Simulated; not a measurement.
# In2Li2O4, a composed functional: a self-consistent calculation at fixed positions

Program: an electronic-structure code (development build), plane waves with its own PAW datasets. The cell matches entry 1538284 of the Crystallography Open Database, at 0.988 times its volume per atom.

## Input

Lengths are in Å, energies in eV and positions fractional. Keys for the starting density, mixing and convergence are left out.

```yaml
crystal:
  lattice:
    - [0.0, 4.360163, 0.0]
    - [4.360163, 0.0, 0.0]
    - [2.180081, 2.180081, -4.654957]
  atoms:
    - { symbol: In, position: [0.0, 0.0, 0.0] }
    - { symbol: In, position: [0.75, 0.25, 0.5] }
    - { symbol: Li, position: [0.5, 0.5, 0.0] }
    - { symbol: Li, position: [0.25, 0.75, 0.5] }
    - { symbol: O, position: [0.25, 0.25, 0.5] }
    - { symbol: O, position: [0.0, 0.5, 0.0] }
    - { symbol: O, position: [0.5, 0.0, 0.0] }
    - { symbol: O, position: [0.75, 0.75, 0.5] }
kpoints:
  mp_grid: { grid: [5, 5, 4], shift: [0.5, 0.5, 0.0] }
magnetization:
  spin_polarized: false
scf:
  occupations: { method: fermi_dirac }
  lower_state_search: "off"
hamiltonian:
  pseudopotentials: { kind: paw }
  xc:
    exchange: { pbe: { weight: 1.0, kappa: 1.183, mu: 0.2703 } }
    correlation: lda
basis:
  ecutwfc: 420
```

## Result

- Free energy: -14148.6133 eV per cell, -1768.5767 eV per atom (its zero depends on the PAW datasets)
- Energy extrapolated to zero smearing: -14148.6133 eV per cell
- Valence electrons: 56
- k-points at the start of the run: 33
- Spin: not polarised

Electrons near each atom are the smooth valence density's integral over a sphere (radii in Å: In 1.40, Li 1.40, O 0.95). The spheres may overlap, only waves up to 11 Å⁻¹ are summed, and the values aren't ionic charges.

| Atom | Electrons |
|---|---|
| In 1 | 11.54 |
| In 2 | 11.54 |
| Li 3 | 3.01 |
| Li 4 | 3.01 |
| O 5 | 5.72 |
| O 6 | 5.72 |
| O 7 | 5.72 |
| O 8 | 5.72 |

Long-wave Fourier components of the smooth valence density, as its integral over the cell times exp(-iG·r), in electrons:

| h k l | d, Å | Re | Im |
|---|---|---|---|
| 0 1 0 | 3.949 | 6.92 | -6.92 |
| 0 1 1 | 3.949 | 6.92 | 6.92 |
| 1 0 0 | 3.949 | 6.92 | 6.92 |
| 1 0 1 | 3.949 | 6.92 | -6.92 |
| 1 1 0 | 2.570 | 0.23 | 0.00 |
| 1 1 2 | 2.570 | 0.23 | 0.00 |
| 1 -1 1 | 2.570 | 0.23 | 0.00 |
| 1 -1 -1 | 2.570 | 0.23 | 0.00 |
| 0 1 2 | 2.528 | 4.70 | -4.70 |
| 0 1 -1 | 2.528 | 4.70 | 4.70 |
| 1 0 2 | 2.528 | 4.70 | 4.70 |
| 1 0 -1 | 2.528 | 4.70 | -4.70 |
| 0 0 2 | 2.328 | 30.0 | 0.00 |
| 0 2 1 | 2.180 | 27.8 | 0.00 |

This state isn't known to be the ground state.
